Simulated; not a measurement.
# CuO6PdBa2, PBE: a self-consistent calculation at fixed positions

Program: an electronic-structure code (development build), plane waves with its own PAW datasets. The cell is a known structure type with other elements put in, at an estimated volume. It was generated, and needn't be a real material.

## Input

Lengths are in Å, energies in eV and positions fractional. Keys for the starting density, mixing and convergence are left out.

```yaml
crystal:
  lattice:
    - [0.0, 5.314202, 0.0]
    - [5.314202, 0.0, 0.0]
    - [2.657101, 2.657101, -4.107876]
  atoms:
    - { symbol: Cu, position: [0.0, 0.0, 0.0] }
    - { symbol: O, position: [0.244, 0.263, 0.0] }
    - { symbol: O, position: [0.263, 0.756, 0.0] }
    - { symbol: O, position: [0.756, 0.737, 0.0] }
    - { symbol: O, position: [0.737, 0.244, 0.0] }
    - { symbol: Pd, position: [0.5, 0.5, 0.0] }
    - { symbol: O, position: [0.281, 0.281, 0.438] }
    - { symbol: O, position: [0.719, 0.719, 0.562] }
    - { symbol: Ba, position: [0.75, 0.25, 0.5] }
    - { symbol: Ba, position: [0.25, 0.75, 0.5] }
kpoints:
  mp_grid: { grid: [4, 4, 5], shift: [0.0, 0.0, 0.5] }
magnetization:
  spin_polarized: false
scf:
  occupations: { method: gaussian, width: 0.2964 }
  lower_state_search: "off"
hamiltonian:
  pseudopotentials: { kind: paw }
  xc: pbe
basis:
  ecutwfc: 420
```

## Result

- Free energy: -28897.6110 eV per cell, -2889.7611 eV per atom (its zero depends on the PAW datasets)
- Energy extrapolated to zero smearing: -28897.4079 eV per cell
- Valence electrons: 93
- k-points at the start of the run: 42
- Spin: not polarised

Electrons near each atom are the smooth valence density's integral over a sphere (radii in Å: Cu 1.40, O 0.95, Pd 1.40, Ba 1.40). The spheres may overlap, only waves up to 11 Å⁻¹ are summed, and the values aren't ionic charges.

| Atom | Electrons |
|---|---|
| Cu 1 | 19.31 |
| O 2 | 5.74 |
| O 3 | 5.74 |
| O 4 | 5.74 |
| O 5 | 5.74 |
| Pd 6 | 19.42 |
| O 7 | 5.75 |
| O 8 | 5.75 |
| Ba 9 | 7.48 |
| Ba 10 | 7.48 |

Long-wave Fourier components of the smooth valence density, as its integral over the cell times exp(-iG·r), in electrons:

| h k l | d, Å | Re | Im |
|---|---|---|---|
| 0 1 0 | 4.462 | -0.28 | 0.00 |
| 0 1 1 | 4.462 | -0.28 | 0.00 |
| 1 0 0 | 4.462 | -0.28 | 0.00 |
| 1 0 1 | 4.462 | -0.28 | 0.00 |
| 0 0 1 | 4.108 | 30.0 | 0.00 |
| 1 1 1 | 3.758 | 28.9 | 0.00 |
| 1 -1 0 | 3.758 | 28.9 | 0.00 |
| 1 1 0 | 2.773 | 22.4 | 0.00 |
| 1 1 2 | 2.773 | 22.4 | 0.00 |
| 1 -1 1 | 2.773 | 22.4 | 0.00 |
| 1 -1 -1 | 2.773 | 22.4 | 0.00 |
| 0 2 1 | 2.657 | 21.1 | 0.00 |
| 2 0 1 | 2.657 | 21.1 | 0.00 |
| 0 1 2 | 2.434 | 7.45 | 0.00 |

This state isn't known to be the ground state.
